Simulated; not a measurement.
# Mo2O8Ag4, PBE: a self-consistent calculation at fixed positions

Program: an electronic-structure code (development build), plane waves with its own PAW datasets. The cell is disordered. It was generated, and needn't be a real material.

## Input

Lengths are in Å, energies in eV and positions fractional. Keys for the starting density, mixing and convergence are left out.

```yaml
crystal:
  lattice:
    - [6.657208, 0.352883, -0.662162]
    - [0.800248, 6.002242, -1.299938]
    - [-0.487122, -0.170162, 5.318013]
  atoms:
    - { symbol: Mo, position: [0.796466, 0.406535, 0.286421] }
    - { symbol: Mo, position: [0.336858, 0.341756, 0.230007] }
    - { symbol: O, position: [0.647923, 0.805305, 0.46639] }
    - { symbol: O, position: [0.054149, 0.651681, 0.757647] }
    - { symbol: O, position: [0.24964, 0.147096, 0.532179] }
    - { symbol: O, position: [0.640898, 0.063632, 0.335253] }
    - { symbol: O, position: [0.348576, 0.530457, 0.874855] }
    - { symbol: O, position: [0.58706, 0.500991, 0.641415] }
    - { symbol: O, position: [0.013227, 0.955306, 0.924432] }
    - { symbol: O, position: [0.381069, 0.879658, 0.787946] }
    - { symbol: Ag, position: [0.107009, 0.806577, 0.4109] }
    - { symbol: Ag, position: [0.581906, 0.163803, 0.782727] }
    - { symbol: Ag, position: [0.756306, 0.760945, 0.986454] }
    - { symbol: Ag, position: [0.981092, 0.301448, 0.795945] }
kpoints:
  mp_grid: { grid: [3, 3, 4], shift: [0.0, 0.5, 0.5] }
magnetization:
  spin_polarized: false
scf:
  occupations: { method: fermi_dirac }
  lower_state_search: "off"
hamiltonian:
  pseudopotentials: { kind: paw }
  xc: pbe
basis:
  ecutwfc: 420
```

## Result

- Free energy: -44781.5575 eV per cell, -3198.6827 eV per atom (its zero depends on the PAW datasets)
- Energy extrapolated to zero smearing: -44781.3038 eV per cell
- Valence electrons: 152
- k-points at the start of the run: 18
- Spin: not polarised

Electrons near each atom are the smooth valence density's integral over a sphere (radii in Å: Mo 1.40, O 0.95, Ag 1.40). The spheres may overlap, only waves up to 11 Å⁻¹ are summed, and the values aren't ionic charges.

| Atom | Electrons |
|---|---|
| Mo 1 | 11.98 |
| Mo 2 | 11.89 |
| O 3 | 5.28 |
| O 4 | 5.28 |
| O 5 | 5.37 |
| O 6 | 5.36 |
| O 7 | 5.24 |
| O 8 | 5.34 |
| O 9 | 5.30 |
| O 10 | 5.24 |
| Ag 11 | 17.78 |
| Ag 12 | 17.90 |
| Ag 13 | 17.87 |
| Ag 14 | 17.94 |

Long-wave Fourier components of the smooth valence density, as the integral over the cell of the density times exp(-iG·r), in electrons:

| h k l | d, Å | Re | Im |
|---|---|---|---|
| 1 0 0 | 6.492 | 5.17 | 13.6 |
| 0 1 0 | 5.917 | -0.07 | -4.31 |
| 0 0 1 | 5.114 | 2.73 | 19.0 |
| 1 1 0 | 4.770 | -6.36 | 11.5 |
| 0 1 -1 | 4.380 | -14.9 | -5.76 |
| 1 0 -1 | 4.342 | 3.11 | 16.2 |
| 1 1 -1 | 4.131 | -21.0 | 5.21 |
| 1 -1 0 | 4.061 | -2.63 | -12.7 |
| 1 0 1 | 3.756 | -2.70 | 13.3 |
| 0 1 1 | 3.504 | 5.98 | 4.06 |
| 1 -1 1 | 3.277 | 1.11 | 1.66 |
| 2 0 0 | 3.246 | 1.09 | -16.1 |
| 1 -1 -1 | 3.092 | 23.0 | 27.6 |
| 1 1 1 | 3.075 | -5.99 | 0.91 |

This state isn't known to be the ground state.
